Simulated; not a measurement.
# Cr4O6, a composed functional: a self-consistent calculation at fixed positions

Program: an electronic-structure code (development build), plane waves with its own PAW datasets. The cell is strained, with displaced atoms. It was generated, and needn't be a real material.

## Input

Lengths are in Å, energies in eV and positions fractional. Keys for the starting density, mixing and convergence are left out.

```yaml
crystal:
  lattice:
    - [4.924394, 0.054482, 0.005228]
    - [-2.441691, 1.394413, 4.551285]
    - [-2.50938, -4.282771, -0.005596]
  atoms:
    - { symbol: Cr, position: [0.703994, 0.045377, 0.33562], spin: 3.0 }
    - { symbol: Cr, position: [0.3125, 0.450404, 0.146778], spin: -3.0 }
    - { symbol: Cr, position: [0.270847, 0.921781, 0.627661], spin: 3.0 }
    - { symbol: Cr, position: [0.692456, 0.539634, 0.835719], spin: -3.0 }
    - { symbol: O, position: [0.796357, 0.757888, 0.239646], spin: 0.0 }
    - { symbol: O, position: [0.190047, 0.736769, 0.944475], spin: 0.0 }
    - { symbol: O, position: [0.492313, 0.757468, 0.548206], spin: 0.0 }
    - { symbol: O, position: [0.180971, 0.251783, 0.733598], spin: 0.0 }
    - { symbol: O, position: [0.804539, 0.232091, 0.046903], spin: 0.0 }
    - { symbol: O, position: [0.533076, 0.242183, 0.451354], spin: 0.0 }
kpoints:
  mp_grid: { grid: [5, 4, 5], shift: [0.5, 0.5, 0.5] }
magnetization:
  spin_polarized: true
scf:
  occupations: { method: cold, width: 0.0574 }
hamiltonian:
  pseudopotentials: { kind: paw }
  xc: { exchange: pbe, correlation: lyp }
basis:
  ecutwfc: 420
```

## Result

- Free energy: -16927.4001 eV per cell, -1692.7400 eV per atom (its zero depends on the PAW datasets)
- Energy extrapolated to zero smearing: -16927.4001 eV per cell
- Valence electrons: 92
- k-points at the start of the run: 50
- Spin: collinear
- Total spin moment of the cell: about 0.0 μB

Electrons near each atom are the smooth valence density's integral over a sphere (radii in Å: Cr 1.40, O 0.95). The spheres may overlap, only waves up to 11 Å⁻¹ are summed, and the values aren't ionic charges. The spin moments are the program's own, from other spheres that don't overlap.

| Atom | Electrons | Spin moment, μB |
|---|---|---|
| Cr 1 | 14.66 | -2.05 |
| Cr 2 | 14.08 | 2.20 |
| Cr 3 | 14.20 | 2.11 |
| Cr 4 | 13.99 | -2.23 |
| O 5 | 5.85 | 0.01 |
| O 6 | 5.81 | -0.01 |
| O 7 | 5.80 | 0.00 |
| O 8 | 5.79 | -0.01 |
| O 9 | 5.77 | 0.00 |
| O 10 | 5.78 | -0.02 |

Long-wave Fourier components of the smooth valence density, as its integral over the cell times exp(-iG·r), in electrons:

| h k l | d, Å | Re | Im |
|---|---|---|---|
| 0 1 0 | 4.553 | -0.03 | 1.46 |
| 1 0 -1 | 4.107 | -1.85 | -1.00 |
| 0 0 1 | 4.061 | -1.24 | -0.61 |
| 1 -1 0 | 4.032 | -0.69 | 1.60 |
| 1 -1 -1 | 3.636 | -15.0 | 2.30 |
| 0 1 -1 | 3.613 | -15.8 | 1.58 |
| 1 0 0 | 3.592 | -14.6 | 0.87 |
| 1 1 -1 | 2.678 | -26.3 | 0.61 |
| 0 1 1 | 2.661 | -24.6 | -4.23 |
| 1 -2 0 | 2.653 | -25.5 | 2.44 |
| 1 0 -2 | 2.482 | 21.8 | -3.73 |
| 2 -1 -1 | 2.462 | 18.7 | -2.39 |
| 1 -1 1 | 2.435 | 22.4 | 1.47 |
| 1 -2 -1 | 2.304 | 1.84 | 0.62 |

This state isn't known to be the ground state.
